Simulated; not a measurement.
# Ni4Ga4, r2SCAN: a self-consistent calculation at fixed positions

Program: an electronic-structure code (development build), plane waves with its own PAW datasets. The cell is a known structure type with other elements put in, then strained and with its atoms displaced. It was generated, and needn't be a real material.

## Input

Lengths are in Å, energies in eV and positions fractional. Keys for the starting density, mixing and convergence are left out.

```yaml
crystal:
  lattice:
    - [5.946786, 0.017202, -0.078284]
    - [0.016853, 5.746541, 0.07144]
    - [-0.041865, 0.038997, 3.158515]
  atoms:
    - { symbol: Ni, position: [0.187517, 0.025404, 0.284677] }
    - { symbol: Ni, position: [0.788773, 0.978127, 0.746748] }
    - { symbol: Ni, position: [0.652779, 0.493185, 0.705836] }
    - { symbol: Ni, position: [0.310579, 0.491004, 0.282534] }
    - { symbol: Ga, position: [0.611497, 0.194318, 0.242038] }
    - { symbol: Ga, position: [0.421622, 0.834611, 0.755611] }
    - { symbol: Ga, position: [0.101485, 0.325976, 0.741931] }
    - { symbol: Ga, position: [0.872385, 0.685004, 0.207775] }
kpoints:
  mp_grid: { grid: [3, 3, 6], shift: [0.5, 0.0, 0.5] }
magnetization:
  spin_polarized: false
scf:
  occupations: { method: fermi_dirac }
  lower_state_search: "off"
hamiltonian:
  pseudopotentials: { kind: paw }
  xc: r2scan
basis:
  ecutwfc: 500
```

## Result

- Free energy: -38542.9037 eV per cell, -4817.8630 eV per atom (its zero depends on the PAW datasets)
- Energy extrapolated to zero smearing: -38542.8422 eV per cell
- Valence electrons: 124
- k-points at the start of the run: 27
- Spin: not polarised

Electrons near each atom are the smooth valence density's integral over a sphere (radii in Å: Ni 1.38, Ga 1.40). The spheres may overlap, only waves up to 11 Å⁻¹ are summed, and the values aren't ionic charges.

| Atom | Electrons |
|---|---|
| Ni 1 | 17.77 |
| Ni 2 | 18.02 |
| Ni 3 | 18.00 |
| Ni 4 | 17.97 |
| Ga 5 | 12.47 |
| Ga 6 | 12.36 |
| Ga 7 | 12.40 |
| Ga 8 | 12.32 |

Long-wave Fourier components of the smooth valence density, as its integral over the cell times exp(-iG·r), in electrons:

| h k l | d, Å | Re | Im |
|---|---|---|---|
| 1 0 0 | 5.945 | -7.07 | 2.38 |
| 0 1 0 | 5.745 | -0.40 | -2.57 |
| 1 1 0 | 4.144 | 3.38 | 1.18 |
| 1 -1 0 | 4.118 | 16.3 | 3.06 |
| 0 0 1 | 3.157 | -7.25 | 0.45 |
| 2 0 0 | 2.973 | -27.4 | -7.71 |
| 0 2 0 | 2.873 | 29.9 | 4.95 |
| 1 0 -1 | 2.819 | 28.7 | 8.14 |
| 0 1 1 | 2.796 | -1.52 | 4.45 |
| 1 0 1 | 2.758 | -23.3 | -0.13 |
| 0 1 -1 | 2.738 | 7.07 | 1.71 |
| 2 1 0 | 2.647 | -35.7 | 2.15 |
| 2 -1 0 | 2.633 | 26.3 | 0.41 |
| 1 2 0 | 2.593 | 5.05 | -6.95 |

This state isn't known to be the ground state.
